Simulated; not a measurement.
# Zr2Ni4, a composed functional: a self-consistent calculation at fixed positions

Program: an electronic-structure code (development build), plane waves with its own PAW datasets. The cell matches entry 1523432 of the Crystallography Open Database, at 1.004 times its volume per atom.

## Input

Lengths are in Å, energies in eV and positions fractional. Keys for the starting density, mixing and convergence are left out.

```yaml
crystal:
  lattice:
    - [0.0, 3.46244992, 3.46244992]
    - [3.46244992, 0.0, 3.46244992]
    - [3.46244992, 3.46244992, 0.0]
  atoms:
    - { symbol: Zr, position: [0.0, 0.0, 0.0] }
    - { symbol: Zr, position: [0.25, 0.25, 0.25] }
    - { symbol: Ni, position: [0.625, 0.625, 0.625], spin: 2.0 }
    - { symbol: Ni, position: [0.125, 0.625, 0.625], spin: 2.0 }
    - { symbol: Ni, position: [0.625, 0.625, 0.125], spin: 2.0 }
    - { symbol: Ni, position: [0.625, 0.125, 0.625], spin: 2.0 }
kpoints:
  mp_grid: { grid: [5, 5, 5], shift: [0, 0, 0] }
magnetization:
  spin_polarized: true
scf:
  occupations: { method: fermi_dirac }
hamiltonian:
  pseudopotentials: { kind: paw }
  xc:
    exchange: hjs_pbesol
    correlation: pbesol
    exx: { coeff: 0.166, omega: 0.289 }
basis:
  ecutwfc: 420
```

## Result

- Free energy: -31523.6000 eV per cell, -5253.9333 eV per atom (its zero depends on the PAW datasets)
- Energy extrapolated to zero smearing: -31523.5242 eV per cell
- Valence electrons: 96
- k-points at the start of the run: 10
- Spin: collinear, with every site's spin moment under 0.01 μB

Electrons near each atom are the smooth valence density's integral over a sphere (radii in Å: Zr 1.40, Ni 1.38). The spheres may overlap, only waves up to 11 Å⁻¹ are summed, and the values aren't ionic charges.

| Atom | Electrons |
|---|---|
| Zr 1 | 10.01 |
| Zr 2 | 10.01 |
| Ni 3 | 18.06 |
| Ni 4 | 18.06 |
| Ni 5 | 18.06 |
| Ni 6 | 18.06 |

Long-wave Fourier components of the smooth valence density, as its integral over the cell times exp(-iG·r), in electrons:

| h k l | d, Å | Re | Im |
|---|---|---|---|
| 0 0 1 | 3.998 | -13.9 | 13.9 |
| 0 1 0 | 3.998 | -13.9 | 13.9 |
| 1 0 0 | 3.998 | -13.9 | 13.9 |
| 1 1 1 | 3.998 | -13.9 | -13.9 |
| 0 1 -1 | 2.448 | 8.86 | 0.00 |
| 1 0 -1 | 2.448 | 8.86 | 0.00 |
| 1 1 2 | 2.448 | 8.86 | 0.00 |
| 1 2 1 | 2.448 | 8.86 | 0.00 |
| 1 -1 0 | 2.448 | 8.86 | 0.00 |
| 2 1 1 | 2.448 | 8.86 | 0.00 |
| 0 1 2 | 2.088 | 18.7 | 18.7 |
| 0 2 1 | 2.088 | 18.7 | 18.7 |
| 1 0 2 | 2.088 | 18.7 | 18.7 |
| 1 1 -1 | 2.088 | 18.7 | -18.7 |

This state isn't known to be the ground state.
